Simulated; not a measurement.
# Cu8Y4, PBE: a self-consistent calculation at fixed positions

Program: an electronic-structure code (development build), plane waves with its own PAW datasets. The cell is a slab in vacuum. It was generated, and needn't be a real material.

## Input

Lengths are in Å, energies in eV and positions fractional. Keys for the starting density, mixing and convergence are left out.

```yaml
crystal:
  lattice:
    - [5.273444, 0.0, 0.0]
    - [-1.102922, -5.168994, 0.0]
    - [0.0, 0.0, 18.66425]
  atoms:
    - { symbol: Cu, position: [0.647229, 0.419057, 0.153579] }
    - { symbol: Cu, position: [0.407476, 0.652669, 0.358005] }
    - { symbol: Cu, position: [0.057177, 0.853724, 0.157642] }
    - { symbol: Cu, position: [0.840379, 0.104223, 0.355789] }
    - { symbol: Cu, position: [0.113217, 0.807676, 0.031619] }
    - { symbol: Cu, position: [0.789803, 0.085452, 0.228047] }
    - { symbol: Cu, position: [0.697729, 0.438949, 0.031442] }
    - { symbol: Cu, position: [0.42652, 0.65869, 0.22831] }
    - { symbol: "Y", position: [0.590662, 0.9508, 0.070711] }
    - { symbol: "Y", position: [0.336591, 0.179007, 0.27409] }
    - { symbol: "Y", position: [0.112035, 0.31562, 0.108612] }
    - { symbol: "Y", position: [0.890047, 0.61573, 0.294731] }
kpoints:
  mp_grid: { grid: [4, 4, 1], shift: [0.5, 0.0, 0.0] }
magnetization:
  spin_polarized: false
scf:
  occupations: { method: fermi_dirac }
  lower_state_search: "off"
hamiltonian:
  pseudopotentials: { kind: paw }
  xc: pbe
basis:
  ecutwfc: 420
```

## Result

- Free energy: -68393.0231 eV per cell, -5699.4186 eV per atom (its zero depends on the PAW datasets)
- Energy extrapolated to zero smearing: -68392.8858 eV per cell
- Valence electrons: 196
- k-points at the start of the run: 8
- Spin: not polarised

Electrons near each atom are the smooth valence density's integral over a sphere (radii in Å: Cu 1.40, Y 1.40). The spheres may overlap, only waves up to 11 Å⁻¹ are summed, and the values aren't ionic charges.

| Atom | Electrons |
|---|---|
| Cu 1 | 18.82 |
| Cu 2 | 18.33 |
| Cu 3 | 18.70 |
| Cu 4 | 18.34 |
| Cu 5 | 18.49 |
| Cu 6 | 18.78 |
| Cu 7 | 18.52 |
| Cu 8 | 18.74 |
| Y 9 | 8.98 |
| Y 10 | 8.98 |
| Y 11 | 9.02 |
| Y 12 | 8.89 |

Long-wave Fourier components of the smooth valence density, as its integral over the cell times exp(-iG·r), in electrons:

| h k l | d, Å | Re | Im |
|---|---|---|---|
| 0 0 1 | 18.664 | 53.1 | -138 |
| 0 0 2 | 9.332 | -33.3 | -31.7 |
| 0 0 3 | 6.221 | 20.8 | -12.4 |
| 0 1 0 | 5.169 | -3.37 | 17.1 |
| 1 0 0 | 5.157 | -1.56 | 24.0 |
| 0 1 1 | 4.981 | 0.62 | 4.73 |
| 0 1 -1 | 4.981 | -17.4 | 8.33 |
| 1 0 1 | 4.971 | 26.4 | 12.8 |
| 1 0 -1 | 4.971 | -7.09 | 1.39 |
| 0 0 4 | 4.666 | -1.00 | -19.8 |
| 0 1 2 | 4.522 | -7.89 | 8.02 |
| 0 1 -2 | 4.522 | -8.99 | -2.72 |
| 1 0 2 | 4.514 | 15.8 | -12.6 |
| 1 0 -2 | 4.514 | 6.84 | 4.47 |

This state isn't known to be the ground state.
